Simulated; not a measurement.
# Nd2NO3Al, a composed functional: a self-consistent calculation at fixed positions

Program: an electronic-structure code (development build), plane waves with its own PAW datasets. The cell is strained, with displaced atoms. It was generated, and needn't be a real material.

## Input

Lengths are in Å, energies in eV and positions fractional. Keys for the starting density, mixing and convergence are left out.

```yaml
crystal:
  lattice:
    - [0.037274, 3.804425, -0.001562]
    - [3.720113, 0.037274, 0.011798]
    - [1.858742, 1.923492, -6.297332]
  atoms:
    - { symbol: Nd, position: [0.653047, 0.631193, 0.712679] }
    - { symbol: "N", position: [0.131917, 0.162186, 0.667516] }
    - { symbol: O, position: [0.524879, 0.029518, 0.979024] }
    - { symbol: O, position: [0.998454, 0.541533, 0.974236] }
    - { symbol: Al, position: [0.99324, 0.047556, 0.992542] }
    - { symbol: O, position: [0.852665, 0.813738, 0.343088] }
    - { symbol: Nd, position: [0.340577, 0.400331, 0.262981] }
kpoints:
  mp_grid: { grid: [5, 5, 3], shift: [0.0, 0.0, 0.5] }
magnetization:
  spin_polarized: false
scf:
  occupations: { method: fermi_dirac }
  lower_state_search: "off"
hamiltonian:
  pseudopotentials: { kind: paw }
  xc: { exchange: { b88: 0.76, pbe: 0.24 }, correlation: pbesol }
basis:
  ecutwfc: 420
```

## Result

- Free energy: -17368.7239 eV per cell, -2481.2463 eV per atom (its zero depends on the PAW datasets)
- Energy extrapolated to zero smearing: -17368.1845 eV per cell
- Valence electrons: 54
- k-points at the start of the run: 38
- Spin: not polarised

Electrons near each atom are the smooth valence density's integral over a sphere (radii in Å: Nd 1.40, N 1.02, O 0.95, Al 1.40). The spheres may overlap, only waves up to 11 Å⁻¹ are summed, and the values aren't ionic charges.

| Atom | Electrons |
|---|---|
| Nd 1 | 11.58 |
| N 2 | 4.77 |
| O 3 | 5.82 |
| O 4 | 5.83 |
| Al 5 | 3.74 |
| O 6 | 5.64 |
| Nd 7 | 11.55 |

Long-wave Fourier components of the smooth valence density, as its integral over the cell times exp(-iG·r), in electrons:

| h k l | d, Å | Re | Im |
|---|---|---|---|
| 0 0 1 | 6.302 | 4.13 | 0.93 |
| 1 0 1 | 3.643 | -8.18 | -0.92 |
| 1 0 0 | 3.641 | -2.34 | 1.68 |
| 0 1 0 | 3.574 | -7.00 | 2.42 |
| 0 1 1 | 3.561 | -3.08 | -0.40 |
| 0 0 2 | 3.151 | -7.27 | 1.82 |
| 1 0 2 | 2.821 | 2.04 | 3.06 |
| 1 0 -1 | 2.819 | 3.87 | -0.52 |
| 0 1 -1 | 2.794 | 2.00 | -2.24 |
| 0 1 2 | 2.776 | 3.61 | 0.53 |
| 1 1 1 | 2.686 | 10.6 | 1.68 |
| 1 -1 0 | 2.634 | 9.69 | -0.26 |
| 1 1 0 | 2.475 | -11.4 | 3.00 |
| 1 1 2 | 2.468 | -13.7 | -1.17 |

This state isn't known to be the ground state.
